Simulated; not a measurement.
# Sb2Sn6, HSE06: a self-consistent calculation at fixed positions

Program: an electronic-structure code (development build), plane waves with its own PAW datasets. The cell is a known structure type with other elements put in, at an estimated volume. It was generated, and needn't be a real material.

## Input

Lengths are in Å, energies in eV and positions fractional. Keys for the starting density, mixing and convergence are left out.

```yaml
crystal:
  lattice:
    - [2.996214, 4.515506, 0.0]
    - [2.996214, -4.515506, 0.0]
    - [0.0, 0.0, -8.788893]
  atoms:
    - { symbol: Sb, position: [0.2138, 0.7862, 0.75] }
    - { symbol: Sb, position: [0.7862, 0.2138, 0.25] }
    - { symbol: Sn, position: [0.6004, 0.7056, 0.75] }
    - { symbol: Sn, position: [0.7056, 0.6004, 0.25] }
    - { symbol: Sn, position: [0.0338, 0.4458, 0.9315] }
    - { symbol: Sn, position: [0.0338, 0.4458, 0.5685] }
    - { symbol: Sn, position: [0.4458, 0.0338, 0.0685] }
    - { symbol: Sn, position: [0.4458, 0.0338, 0.4315] }
kpoints:
  mp_grid: { grid: [2, 2, 1], shift: [0, 0, 0] }
magnetization:
  spin_polarized: false
scf:
  occupations: { method: fermi_dirac }
hamiltonian:
  pseudopotentials: { kind: paw }
  xc: hse06
basis:
  ecutwfc: 420
```

## Result

The hybrid ran on the mesh above. Its free energy and density were then corrected to a 4×4×2 mesh, by adding the change that a PBE run showed between the two meshes.

- Free energy: -49132.3875 eV per cell, -6141.5484 eV per atom (its zero depends on the PAW datasets)
- Valence electrons: 114
- k-points at the start of the run: 3
- Spin: not polarised

Electrons near each atom are the smooth valence density's integral over a sphere (radii in Å: Sb 1.40, Sn 1.40). The spheres may overlap, only waves up to 11 Å⁻¹ are summed, and the values aren't ionic charges.

| Atom | Electrons |
|---|---|
| Sb 1 | 13.89 |
| Sb 2 | 13.89 |
| Sn 3 | 12.41 |
| Sn 4 | 12.41 |
| Sn 5 | 12.38 |
| Sn 6 | 12.38 |
| Sn 7 | 12.38 |
| Sn 8 | 12.38 |

Long-wave Fourier components of the smooth valence density, as its integral over the cell times exp(-iG·r), in electrons:

| h k l | d, Å | Re | Im |
|---|---|---|---|
| 0 1 0 | 4.993 | -5.82 | 5.11 |
| 1 0 0 | 4.993 | -5.82 | 5.11 |
| 1 -1 0 | 4.516 | -40.1 | 0.00 |
| 0 0 2 | 4.394 | -16.3 | 0.00 |
| 0 1 1 | 4.341 | -24.8 | -11.1 |
| 0 1 -1 | 4.341 | 24.8 | 11.1 |
| 1 0 1 | 4.341 | 24.8 | 11.1 |
| 1 0 -1 | 4.341 | -24.8 | -11.1 |
| 1 -1 1 | 4.016 | -11.4 | 0.00 |
| 1 -1 -1 | 4.016 | 11.4 | 0.00 |
| 0 1 2 | 3.299 | 5.63 | -19.9 |
| 0 1 -2 | 3.299 | 5.63 | -19.9 |
| 1 0 2 | 3.299 | 5.63 | -19.9 |
| 1 0 -2 | 3.299 | 5.63 | -19.9 |

This state isn't known to be the ground state.
